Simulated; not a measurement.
# ZnNiCu2, r2SCAN: a self-consistent calculation at fixed positions

Program: an electronic-structure code (development build), plane waves with its own PAW datasets. The cell is strained, with displaced atoms. It was generated, and needn't be a real material.

## Input

Lengths are in Å, energies in eV and positions fractional. Keys for the starting density, mixing and convergence are left out.

```yaml
crystal:
  lattice:
    - [3.71805, -0.038905, 0.001744]
    - [-0.038905, 3.705072, -0.069796]
    - [0.001744, -0.069796, 3.72873]
  atoms:
    - { symbol: Zn, position: [0.540229, 0.445169, 0.950629] }
    - { symbol: Ni, position: [0.960029, 0.994676, 0.983581] }
    - { symbol: Cu, position: [0.98947, 0.552288, 0.49388] }
    - { symbol: Cu, position: [0.497717, 0.017682, 0.570719] }
kpoints:
  mp_grid: { grid: [5, 5, 5], shift: [0.5, 0.5, 0.5] }
magnetization:
  spin_polarized: false
scf:
  occupations: { method: fermi_dirac, width: 0.0264 }
  lower_state_search: "off"
hamiltonian:
  pseudopotentials: { kind: paw }
  xc: r2scan
basis:
  ecutwfc: 500
```

## Result

- Free energy: -22432.6293 eV per cell, -5608.1573 eV per atom (its zero depends on the PAW datasets)
- Energy extrapolated to zero smearing: -22432.6276 eV per cell
- Valence electrons: 68
- k-points at the start of the run: 63
- Spin: not polarised

Electrons near each atom are the smooth valence density's integral over a sphere (radii in Å: Zn 1.40, Ni 1.38, Cu 1.40). The spheres may overlap, only waves up to 11 Å⁻¹ are summed, and the values aren't ionic charges.

| Atom | Electrons |
|---|---|
| Zn 1 | 11.78 |
| Ni 2 | 17.72 |
| Cu 3 | 18.70 |
| Cu 4 | 18.93 |

Long-wave Fourier components of the smooth valence density, as the integral over the cell of the density times exp(-iG·r), in electrons:

| h k l | d, Å | Re | Im |
|---|---|---|---|
| 0 0 1 | 3.727 | -6.39 | 10.7 |
| 1 0 0 | 3.717 | 5.35 | 6.91 |
| 0 1 0 | 3.703 | 6.85 | 0.67 |
| 0 1 -1 | 2.677 | 4.76 | -10.7 |
| 1 -1 0 | 2.651 | -7.32 | -8.66 |
| 1 0 1 | 2.632 | 2.93 | -3.15 |
| 1 0 -1 | 2.631 | 4.55 | 11.7 |
| 1 1 0 | 2.596 | -6.78 | 9.11 |
| 0 1 1 | 2.579 | 7.83 | 0.29 |
| 1 -1 1 | 2.189 | 39.8 | 2.91 |
| 1 1 -1 | 2.157 | 40.4 | 1.08 |
| 1 -1 -1 | 2.133 | 36.3 | 6.60 |
| 1 1 1 | 2.105 | 37.8 | -1.98 |
| 0 0 2 | 1.863 | 32.0 | -1.98 |

This state isn't known to be the ground state. Spin polarisation was switched off, and a magnetic state may lie much lower.
